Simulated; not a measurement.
# La4S4, a composed functional: a self-consistent calculation at fixed positions

Program: an electronic-structure code (development build), plane waves with its own PAW datasets. The cell is disordered. It was generated, and needn't be a real material.

## Input

Lengths are in Å, energies in eV and positions fractional. Keys for the starting density, mixing and convergence are left out.

```yaml
crystal:
  lattice:
    - [6.121043, -0.296372, 1.584879]
    - [-0.64524, 5.524023, 0.427114]
    - [-2.163621, -0.509474, 5.476173]
  atoms:
    - { symbol: La, position: [0.113469, 0.16306, 0.67434] }
    - { symbol: La, position: [0.695162, 0.193287, 0.995264] }
    - { symbol: La, position: [0.180644, 0.528889, 0.171609] }
    - { symbol: La, position: [0.430377, 0.706649, 0.697492] }
    - { symbol: S, position: [0.72653, 0.69232, 0.100821] }
    - { symbol: S, position: [0.694762, 0.0371, 0.453835] }
    - { symbol: S, position: [0.686622, 0.441296, 0.426789] }
    - { symbol: S, position: [0.313028, 0.061852, 0.276838] }
kpoints:
  mp_grid: { grid: [3, 3, 3], shift: [0.0, 0.5, 0.5] }
magnetization:
  spin_polarized: false
scf:
  occupations: { method: cold, width: 0.0121 }
  lower_state_search: "off"
hamiltonian:
  pseudopotentials: { kind: paw }
  xc: { exchange: b88, correlation: lda }
basis:
  ecutwfc: 420
```

## Result

- Free energy: -29051.1927 eV per cell, -3631.3991 eV per atom (its zero depends on the PAW datasets)
- Energy extrapolated to zero smearing: -29051.1927 eV per cell
- Valence electrons: 68
- k-points at the start of the run: 14
- Spin: not polarised

Electrons near each atom are the smooth valence density's integral over a sphere (radii in Å: La 1.40, S 1.32). The spheres may overlap, only waves up to 11 Å⁻¹ are summed, and the values aren't ionic charges.

| Atom | Electrons |
|---|---|
| La 1 | 8.35 |
| La 2 | 8.38 |
| La 3 | 8.33 |
| La 4 | 8.43 |
| S 5 | 5.49 |
| S 6 | 5.53 |
| S 7 | 5.41 |
| S 8 | 5.42 |

Long-wave Fourier components of the smooth valence density, as its integral over the cell times exp(-iG·r), in electrons:

| h k l | d, Å | Re | Im |
|---|---|---|---|
| 1 0 0 | 6.227 | -6.88 | 0.83 |
| 0 0 1 | 5.868 | -0.29 | -3.27 |
| 0 1 0 | 5.523 | -0.12 | -5.22 |
| 1 0 -1 | 4.540 | -1.24 | 4.03 |
| 1 -1 0 | 4.445 | -3.26 | 8.36 |
| 0 1 1 | 4.046 | -3.78 | 4.75 |
| 1 0 1 | 4.044 | 3.45 | 2.19 |
| 0 1 -1 | 3.999 | -3.68 | -3.49 |
| 1 1 0 | 3.877 | 1.77 | -4.12 |
| 1 -1 -1 | 3.711 | 2.98 | -4.92 |
| 1 -1 1 | 3.396 | -10.7 | 4.15 |
| 1 1 -1 | 3.334 | -9.37 | 0.51 |
| 1 1 1 | 3.144 | 6.52 | 11.7 |
| 2 0 0 | 3.113 | -11.7 | -9.53 |

This state isn't known to be the ground state.
